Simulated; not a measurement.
# Cu2FeC6F6, PBE +U: a self-consistent calculation at fixed positions

Program: an electronic-structure code (development build), plane waves with its own PAW datasets. The cell is a known structure type with other elements put in, at an estimated volume. It was generated, and needn't be a real material.

## Input

Lengths are in Å, energies in eV and positions fractional. Keys for the starting density, mixing and convergence are left out.

```yaml
crystal:
  lattice:
    - [0.0, 5.180697, 5.180697]
    - [5.180697, 0.0, 5.180697]
    - [5.180697, 5.180697, 0.0]
  atoms:
    - { symbol: Cu, position: [0.5, 0.5, 0.5], spin: 1.0 }
    - { symbol: Cu, position: [0.25, 0.25, 0.25], spin: 1.0 }
    - { symbol: Fe, position: [0.0, 0.0, 0.0], spin: -4.0 }
    - { symbol: C, position: [0.81, 0.19, 0.19] }
    - { symbol: C, position: [0.81, 0.19, 0.81] }
    - { symbol: C, position: [0.19, 0.81, 0.81] }
    - { symbol: C, position: [0.19, 0.81, 0.19] }
    - { symbol: C, position: [0.81, 0.81, 0.19] }
    - { symbol: C, position: [0.19, 0.19, 0.81] }
    - { symbol: F, position: [0.69, 0.31, 0.31] }
    - { symbol: F, position: [0.69, 0.31, 0.69] }
    - { symbol: F, position: [0.31, 0.69, 0.69] }
    - { symbol: F, position: [0.31, 0.69, 0.31] }
    - { symbol: F, position: [0.69, 0.69, 0.31] }
    - { symbol: F, position: [0.31, 0.31, 0.69] }
kpoints:
  mp_grid: { grid: [3, 3, 3], shift: [0.0, 0.0, 0.0] }
magnetization:
  spin_polarized: true
scf:
  occupations: { method: fermi_dirac }
hamiltonian:
  pseudopotentials: { kind: paw }
  xc: pbe
  hubbard:
    sites:
      - { species: Cu, l: d, u_eff: 6.1 }
      - { species: Fe, l: d, u_eff: 1.23 }
    projectors: all-electron-ortho-atomic
basis:
  ecutwfc: 420
```

## Result

- Free energy: -24047.3714 eV per cell, -1603.1581 eV per atom (its zero depends on the PAW datasets)
- Energy extrapolated to zero smearing: -24047.1942 eV per cell
- Valence electrons: 120
- k-points at the start of the run: 4
- Spin: collinear
- Total spin moment of the cell: about -8.0 μB

Electrons near each atom are the smooth valence density's integral over a sphere (radii in Å: Cu 1.40, Fe 1.40, C 1.06, F 0.96). The spheres may overlap, only waves up to 11 Å⁻¹ are summed, and the values aren't ionic charges. The spin moments are the program's own, from other spheres that don't overlap.

| Atom | Electrons | Spin moment, μB |
|---|---|---|
| Cu 1 | 19.17 | -0.01 |
| Cu 2 | 17.98 | 0.26 |
| Fe 3 | 16.61 | -2.93 |
| C 4 | 4.43 | -0.24 |
| C 5 | 4.43 | -0.24 |
| C 6 | 4.43 | -0.24 |
| C 7 | 4.43 | -0.24 |
| C 8 | 4.43 | -0.24 |
| C 9 | 4.43 | -0.24 |
| F 10 | 6.96 | -0.07 |
| F 11 | 6.96 | -0.07 |
| F 12 | 6.96 | -0.07 |
| F 13 | 6.96 | -0.07 |
| F 14 | 6.96 | -0.07 |
| F 15 | 6.96 | -0.07 |

Long-wave Fourier components of the smooth valence density, as its integral over the cell times exp(-iG·r), in electrons:

| h k l | d, Å | Re | Im |
|---|---|---|---|
| 0 0 1 | 5.982 | -9.49 | -17.7 |
| 0 1 0 | 5.982 | -9.49 | -17.7 |
| 1 0 0 | 5.982 | -9.49 | -17.7 |
| 1 1 1 | 5.982 | -9.49 | 17.7 |
| 0 1 1 | 5.181 | 38.3 | 0.00 |
| 1 0 1 | 5.181 | 38.3 | 0.00 |
| 1 1 0 | 5.181 | 38.3 | 0.00 |
| 0 1 -1 | 3.663 | 36.7 | 0.00 |
| 1 0 -1 | 3.663 | 36.7 | 0.00 |
| 1 1 2 | 3.663 | 36.7 | 0.00 |
| 1 -1 0 | 3.663 | 36.7 | 0.00 |
| 1 2 1 | 3.663 | 36.7 | 0.00 |
| 2 1 1 | 3.663 | 36.7 | 0.00 |
| 0 1 2 | 3.124 | -2.34 | 14.9 |

This state isn't known to be the ground state.
